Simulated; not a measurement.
# LuAs, PBE: a self-consistent calculation at fixed positions

Program: an electronic-structure code (development build), plane waves with its own PAW datasets. The cell is a known structure type with other elements put in, then strained and with its atoms displaced. It was generated, and needn't be a real material.

## Input

Lengths are in Å, energies in eV and positions fractional. Keys for the starting density, mixing and convergence are left out.

```yaml
crystal:
  lattice:
    - [-0.001081, 2.823564, 2.845461]
    - [2.913473, -0.064012, 2.908393]
    - [2.86451, 2.837532, -0.015049]
  atoms:
    - { symbol: Lu, position: [0.411407, 0.512874, 0.572987] }
    - { symbol: As, position: [0.091578, 0.02665, 0.865389] }
kpoints:
  mp_grid: { grid: [6, 5, 5], shift: [0.0, 0.0, 0.0] }
magnetization:
  spin_polarized: false
scf:
  occupations: { method: fermi_dirac }
  lower_state_search: "off"
hamiltonian:
  pseudopotentials: { kind: paw }
  xc: pbe
basis:
  ecutwfc: 420
```

## Result

- Free energy: -19589.8551 eV per cell, -9794.9276 eV per atom (its zero depends on the PAW datasets)
- Energy extrapolated to zero smearing: -19589.8551 eV per cell
- Valence electrons: 40
- k-points at the start of the run: 76
- Spin: not polarised

Electrons near each atom are the smooth valence density's integral over a sphere (radii in Å: Lu 1.40, As 1.40). The spheres may overlap, only waves up to 11 Å⁻¹ are summed, and the values aren't ionic charges.

| Atom | Electrons |
|---|---|
| Lu 1 | 23.08 |
| As 2 | 14.48 |

Long-wave Fourier components of the smooth valence density, as its integral over the cell times exp(-iG·r), in electrons:

| h k l | d, Å | Re | Im |
|---|---|---|---|
| 0 1 0 | 3.392 | -7.45 | -0.35 |
| 0 0 1 | 3.316 | -9.12 | 16.2 |
| 1 0 0 | 3.295 | -6.31 | -15.5 |
| 1 1 1 | 3.292 | -7.34 | 0.80 |
| 0 1 1 | 2.889 | 22.0 | -2.40 |
| 1 1 0 | 2.883 | 22.1 | 0.99 |
| 1 0 1 | 2.861 | 26.1 | 4.27 |
| 0 1 -1 | 2.059 | 15.9 | -1.45 |
| 1 2 1 | 2.058 | 20.0 | -1.29 |
| 1 -1 0 | 2.051 | 17.0 | 4.76 |
| 1 0 -1 | 2.024 | 7.78 | 3.69 |
| 1 1 2 | 2.016 | 15.6 | 0.42 |
| 2 1 1 | 2.004 | 16.9 | 3.58 |
| 1 2 0 | 1.762 | -6.31 | -8.96 |

This state isn't known to be the ground state.
